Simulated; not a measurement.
# MnBa2TeO6, a composed functional: a self-consistent calculation at fixed positions

Program: an electronic-structure code (development build), plane waves with its own PAW datasets. The cell is strained, with displaced atoms. It was generated, and needn't be a real material.

## Input

Lengths are in Å, energies in eV and positions fractional. Keys for the starting density, mixing and convergence are left out.

```yaml
crystal:
  lattice:
    - [2.92876, 1.606363, 4.874361]
    - [-2.873651, 1.619478, 4.835964]
    - [0.038912, -3.528249, 4.962111]
  atoms:
    - { symbol: Mn, position: [0.01305, 0.996073, 0.988429] }
    - { symbol: Ba, position: [0.258738, 0.239977, 0.263348] }
    - { symbol: Ba, position: [0.753374, 0.756081, 0.751107] }
    - { symbol: Te, position: [0.505307, 0.515429, 0.480983] }
    - { symbol: O, position: [0.74228, 0.709998, 0.284052] }
    - { symbol: O, position: [0.253974, 0.749364, 0.730942] }
    - { symbol: O, position: [0.722065, 0.270617, 0.737403] }
    - { symbol: O, position: [0.724394, 0.276659, 0.264402] }
    - { symbol: O, position: [0.26381, 0.261505, 0.747541] }
    - { symbol: O, position: [0.249425, 0.722305, 0.269064] }
kpoints:
  mp_grid: { grid: [4, 4, 4], shift: [0.0, 0.0, 0.5] }
magnetization:
  spin_polarized: false
scf:
  occupations: { method: cold, width: 0.0209 }
  lower_state_search: "off"
hamiltonian:
  pseudopotentials: { kind: paw }
  xc: { exchange: { rpbe: 0.65, pbe: 0.35 }, correlation: pbe }
basis:
  ecutwfc: 420
```

## Result

- Free energy: -26211.5729 eV per cell, -2621.1573 eV per atom (its zero depends on the PAW datasets)
- Energy extrapolated to zero smearing: -26211.5726 eV per cell
- Valence electrons: 87
- k-points at the start of the run: 32
- Spin: not polarised

Electrons near each atom are the smooth valence density's integral over a sphere (radii in Å: Mn 1.40, Ba 1.40, Te 1.40, O 0.95). The spheres may overlap, only waves up to 11 Å⁻¹ are summed, and the values aren't ionic charges.

| Atom | Electrons |
|---|---|
| Mn 1 | 14.12 |
| Ba 2 | 7.38 |
| Ba 3 | 7.37 |
| Te 4 | 15.25 |
| O 5 | 5.81 |
| O 6 | 5.67 |
| O 7 | 5.66 |
| O 8 | 5.72 |
| O 9 | 5.65 |
| O 10 | 5.68 |

Long-wave Fourier components of the smooth valence density, as the integral over the cell of the density times exp(-iG·r), in electrons:

| h k l | d, Å | Re | Im |
|---|---|---|---|
| 0 0 1 | 4.913 | -3.62 | -0.33 |
| 1 1 1 | 4.887 | -2.32 | 0.31 |
| 1 0 0 | 4.756 | -2.56 | -0.77 |
| 0 1 0 | 4.738 | -3.28 | 1.31 |
| 1 0 1 | 4.228 | 23.1 | 0.71 |
| 0 1 1 | 4.173 | 23.2 | 2.41 |
| 1 1 0 | 4.128 | 23.1 | -1.58 |
| 1 1 2 | 3.044 | 17.6 | -0.84 |
| 0 1 -1 | 2.955 | 17.4 | -4.93 |
| 2 1 1 | 2.952 | 17.2 | -2.39 |
| 1 0 -1 | 2.944 | 17.0 | -3.12 |
| 1 2 1 | 2.925 | 17.1 | 0.26 |
| 1 -1 0 | 2.901 | 16.9 | -3.70 |
| 1 0 2 | 2.577 | 2.05 | -0.86 |

This state isn't known to be the ground state. Spin polarisation was switched off, and a magnetic state may lie much lower.
